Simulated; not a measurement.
# LaSe, PBE: a self-consistent calculation at fixed positions

Program: an electronic-structure code (development build), plane waves with its own PAW datasets. The cell is a known structure type with other elements put in, at an estimated volume. It was generated, and needn't be a real material.

## Input

Lengths are in Å, energies in eV and positions fractional. Keys for the starting density, mixing and convergence are left out.

```yaml
crystal:
  lattice:
    - [0.0, 3.069852, 3.069852]
    - [3.069852, 0.0, 3.069852]
    - [3.069852, 3.069852, 0.0]
  atoms:
    - { symbol: La, position: [0.0, 0.0, 0.0] }
    - { symbol: Se, position: [0.5, 0.5, 0.5] }
kpoints:
  mp_grid: { grid: [5, 5, 5], shift: [0.0, 0.0, 0.0] }
magnetization:
  spin_polarized: false
scf:
  occupations: { method: fermi_dirac, width: 0.0668 }
  lower_state_search: "off"
hamiltonian:
  pseudopotentials: { kind: paw }
  xc: pbe
basis:
  ecutwfc: 420
```

## Result

- Free energy: -11723.1779 eV per cell, -5861.5889 eV per atom (its zero depends on the PAW datasets)
- Energy extrapolated to zero smearing: -11723.1666 eV per cell
- Valence electrons: 27
- k-points at the start of the run: 10
- Spin: not polarised

Electrons near each atom are the smooth valence density's integral over a sphere (radii in Å: La 1.40, Se 1.40). The spheres may overlap, only waves up to 11 Å⁻¹ are summed, and the values aren't ionic charges.

| Atom | Electrons |
|---|---|
| La 1 | 8.17 |
| Se 2 | 15.13 |

Long-wave Fourier components of the smooth valence density, as its integral over the cell times exp(-iG·r), in electrons:

| h k l | d, Å | Re | Im |
|---|---|---|---|
| 0 1 0 | 3.545 | -6.92 | 0.00 |
| 1 0 0 | 3.545 | -6.92 | 0.00 |
| 0 0 1 | 3.545 | -6.92 | 0.00 |
| 1 1 1 | 3.545 | -6.92 | 0.00 |
| 0 1 1 | 3.070 | 15.2 | 0.00 |
| 1 0 1 | 3.070 | 15.2 | 0.00 |
| 1 1 0 | 3.070 | 15.2 | 0.00 |
| 1 -1 0 | 2.171 | 10.3 | 0.00 |
| 0 1 -1 | 2.171 | 10.3 | 0.00 |
| 1 0 -1 | 2.171 | 10.3 | 0.00 |
| 1 1 2 | 2.171 | 10.3 | 0.00 |
| 1 2 1 | 2.171 | 10.3 | 0.00 |
| 2 1 1 | 2.171 | 10.3 | 0.00 |
| 1 -1 1 | 1.851 | -6.09 | 0.00 |

This state isn't known to be the ground state.
